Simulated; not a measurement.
# Ti2S2, a composed functional: a self-consistent calculation at fixed positions

Program: an electronic-structure code (development build), plane waves with its own PAW datasets. The cell matches entry 9008918 of the Crystallography Open Database, at 0.999 times its volume per atom.

## Input

Lengths are in Å, energies in eV and positions fractional. Keys for the starting density, mixing and convergence are left out.

```yaml
crystal:
  lattice:
    - [1.649535, 2.857075, 0.0]
    - [-1.649535, 2.857075, 0.0]
    - [0.0, 0.0, 6.438185]
  atoms:
    - { symbol: Ti, position: [0.0, 0.0, 0.0], spin: 1.0 }
    - { symbol: Ti, position: [0.0, 0.0, 0.5], spin: -1.0 }
    - { symbol: S, position: [0.33333, 0.33334, 0.25], spin: 0.0 }
    - { symbol: S, position: [0.66666, 0.66667, 0.75], spin: 0.0 }
kpoints:
  mp_grid: { grid: [6, 6, 3], shift: [0, 0, 0] }
magnetization:
  spin_polarized: true
scf:
  occupations: { method: fermi_dirac }
hamiltonian:
  pseudopotentials: { kind: paw }
  xc: { preset: r2scan0, exx: 0.183 }
basis:
  ecutwfc: 500
```

## Result

- Free energy: -6824.1307 eV per cell, -1706.0327 eV per atom (its zero depends on the PAW datasets)
- Energy extrapolated to zero smearing: -6824.1248 eV per cell
- Valence electrons: 36
- k-points at the start of the run: 17
- Spin: collinear
- Total spin moment of the cell: about 0.0 μB

Electrons near each atom are the smooth valence density's integral over a sphere (radii in Å: Ti 1.40, S 1.32). The spheres may overlap, only waves up to 11 Å⁻¹ are summed, and the values aren't ionic charges. The spin moments are the program's own, from other spheres that don't overlap.

| Atom | Electrons | Spin moment, μB |
|---|---|---|
| Ti 1 | 11.03 | 0.30 |
| Ti 2 | 11.03 | -0.30 |
| S 3 | 5.67 | 0.00 |
| S 4 | 5.67 | 0.00 |

Long-wave Fourier components of the smooth valence density, as its integral over the cell times exp(-iG·r), in electrons:

| h k l | d, Å | Re | Im |
|---|---|---|---|
| 0 0 2 | 3.219 | 9.40 | 0.00 |
| 0 1 0 | 2.857 | 11.5 | 0.00 |
| 1 0 0 | 2.857 | 11.5 | 0.00 |
| 1 1 0 | 2.857 | 11.5 | 0.00 |
| 0 1 1 | 2.611 | -3.43 | 0.00 |
| 0 1 -1 | 2.611 | 3.45 | 0.00 |
| 1 0 1 | 2.611 | -3.45 | 0.00 |
| 1 0 -1 | 2.611 | 3.43 | 0.00 |
| 1 1 1 | 2.611 | 3.42 | 0.00 |
| 1 1 -1 | 2.611 | -3.42 | 0.00 |
| 0 1 2 | 2.137 | 11.5 | 0.00 |
| 0 1 -2 | 2.137 | 11.4 | 0.00 |
| 1 0 2 | 2.137 | 11.4 | 0.00 |
| 1 0 -2 | 2.137 | 11.5 | 0.00 |

This state isn't known to be the ground state. A hybrid can settle in a wrong state on a partly filled d or f shell, so these values are doubtful.
